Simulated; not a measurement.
# AuOK3, ωPBEh: a self-consistent calculation at fixed positions

Program: an electronic-structure code (development build), plane waves with its own PAW datasets. The cell matches entry 1510209 of the Crystallography Open Database, at 1.040 times its volume per atom.

## Input

Lengths are in Å, energies in eV and positions fractional. Keys for the starting density, mixing and convergence are left out.

```yaml
crystal:
  lattice:
    - [5.308281, 0.0, 0.0]
    - [0.0, 5.308281, 0.0]
    - [0.0, 0.0, 5.308281]
  atoms:
    - { symbol: Au, position: [0.0, 0.0, 0.0] }
    - { symbol: O, position: [0.5, 0.5, 0.5] }
    - { symbol: K, position: [0.5, 0.5, 0.0] }
    - { symbol: K, position: [0.0, 0.5, 0.5] }
    - { symbol: K, position: [0.5, 0.0, 0.5] }
kpoints:
  mp_grid: { grid: [2, 2, 2], shift: [0, 0, 0] }
magnetization:
  spin_polarized: false
scf:
  occupations: { method: fermi_dirac, width: 0.0556 }
hamiltonian:
  pseudopotentials: { kind: paw }
  xc: wpbeh
basis:
  ecutwfc: 420
```

## Result

The hybrid ran on the mesh above. Its free energy and density were then corrected to a 4×4×4 mesh, by adding the change that a PBE run showed between the two meshes.

- Free energy: -18327.7001 eV per cell, -3665.5400 eV per atom (its zero depends on the PAW datasets)
- Valence electrons: 52
- k-points at the start of the run: 4
- Spin: not polarised

Electrons near each atom are the smooth valence density's integral over a sphere (radii in Å: Au 1.40, O 0.95, K 1.40). The spheres may overlap, only waves up to 11 Å⁻¹ are summed, and the values aren't ionic charges.

| Atom | Electrons |
|---|---|
| Au 1 | 17.78 |
| O 2 | 5.56 |
| K 3 | 7.87 |
| K 4 | 7.87 |
| K 5 | 7.87 |

Long-wave Fourier components of the smooth valence density, as its integral over the cell times exp(-iG·r), in electrons:

| h k l | d, Å | Re | Im |
|---|---|---|---|
| 0 0 1 | 5.308 | 3.12 | 0.00 |
| 0 1 0 | 5.308 | 3.12 | 0.00 |
| 1 0 0 | 5.308 | 3.12 | 0.00 |
| 0 1 1 | 3.753 | 13.4 | 0.00 |
| 0 1 -1 | 3.753 | 13.4 | 0.00 |
| 1 0 1 | 3.753 | 13.4 | 0.00 |
| 1 0 -1 | 3.753 | 13.4 | 0.00 |
| 1 1 0 | 3.753 | 13.4 | 0.00 |
| 1 -1 0 | 3.753 | 13.4 | 0.00 |
| 1 1 1 | 3.065 | 22.9 | 0.00 |
| 1 1 -1 | 3.065 | 22.9 | 0.00 |
| 1 -1 1 | 3.065 | 22.9 | 0.00 |
| 1 -1 -1 | 3.065 | 22.9 | 0.00 |
| 0 0 2 | 2.654 | 28.0 | 0.00 |

This state isn't known to be the ground state.
